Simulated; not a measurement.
# Eu4Se8Ge2, PBE: a self-consistent calculation at fixed positions

Program: an electronic-structure code (development build), plane waves with its own PAW datasets. The cell matches entry 7222580 of the Crystallography Open Database, at 1.016 times its volume per atom.

## Input

Lengths are in Å, energies in eV and positions fractional. Keys for the starting density, mixing and convergence are left out.

```yaml
crystal:
  lattice:
    - [7.002364, 0.0, 0.0]
    - [0.0, 7.09356, 0.0]
    - [-2.626809, 0.0, 8.027245]
  atoms:
    - { symbol: Eu, position: [0.72384, 0.2231, 0.05514] }
    - { symbol: Eu, position: [0.27616, 0.7231, 0.94486] }
    - { symbol: Eu, position: [0.75544, 0.2138, 0.56422] }
    - { symbol: Eu, position: [0.24456, 0.7138, 0.43578] }
    - { symbol: Se, position: [0.0807, 0.2748, 0.382] }
    - { symbol: Se, position: [0.9193, 0.7748, 0.618] }
    - { symbol: Se, position: [0.0895, 0.2885, 0.9136] }
    - { symbol: Se, position: [0.9105, 0.7885, 0.0864] }
    - { symbol: Se, position: [0.5175, 0.491, 0.2636] }
    - { symbol: Se, position: [0.4825, 0.991, 0.7364] }
    - { symbol: Ge, position: [0.2725, 0.25, 0.1968] }
    - { symbol: Ge, position: [0.7275, 0.75, 0.8032] }
    - { symbol: Se, position: [0.4795, 0.9801, 0.2524] }
    - { symbol: Se, position: [0.5205, 0.4801, 0.7476] }
kpoints:
  mp_grid: { grid: [3, 3, 3], shift: [0.5, 0.0, 0.0] }
magnetization:
  spin_polarized: false
scf:
  occupations: { method: fermi_dirac }
  lower_state_search: "off"
hamiltonian:
  pseudopotentials: { kind: paw }
  xc: pbe
basis:
  ecutwfc: 420
```

## Result

- Free energy: -87398.0848 eV per cell, -6242.7203 eV per atom (its zero depends on the PAW datasets)
- Energy extrapolated to zero smearing: -87396.2396 eV per cell
- Valence electrons: 224
- k-points at the start of the run: 10
- Spin: not polarised

Electrons near each atom are the smooth valence density's integral over a sphere (radii in Å: Eu 1.40, Se 1.40, Ge 1.40). The spheres may overlap, only waves up to 11 Å⁻¹ are summed, and the values aren't ionic charges.

| Atom | Electrons |
|---|---|
| Eu 1 | 14.71 |
| Eu 2 | 14.71 |
| Eu 3 | 14.70 |
| Eu 4 | 14.70 |
| Se 5 | 15.06 |
| Se 6 | 15.06 |
| Se 7 | 15.05 |
| Se 8 | 15.05 |
| Se 9 | 15.08 |
| Se 10 | 15.08 |
| Ge 11 | 13.21 |
| Ge 12 | 13.21 |
| Se 13 | 15.08 |
| Se 14 | 15.08 |

Long-wave Fourier components of the smooth valence density, as its integral over the cell times exp(-iG·r), in electrons:

| h k l | d, Å | Re | Im |
|---|---|---|---|
| 0 0 1 | 8.027 | 9.80 | 0.00 |
| 1 0 0 | 6.655 | -15.1 | 0.00 |
| 1 0 -1 | 6.148 | 25.8 | 0.00 |
| 0 1 1 | 5.316 | -24.2 | 0.41 |
| 0 1 -1 | 5.316 | 24.2 | -0.41 |
| 1 1 0 | 4.854 | 1.07 | 9.36 |
| 1 -1 0 | 4.854 | -1.07 | 9.36 |
| 1 1 -1 | 4.646 | -8.09 | 0.56 |
| 1 -1 -1 | 4.646 | 8.09 | 0.56 |
| 1 0 1 | 4.484 | -25.6 | 0.00 |
| 1 0 -2 | 4.037 | 19.7 | 0.00 |
| 0 0 2 | 4.014 | -19.0 | 0.00 |
| 1 1 1 | 3.790 | -9.99 | 0.33 |
| 1 -1 1 | 3.790 | 9.99 | 0.33 |

This state isn't known to be the ground state.
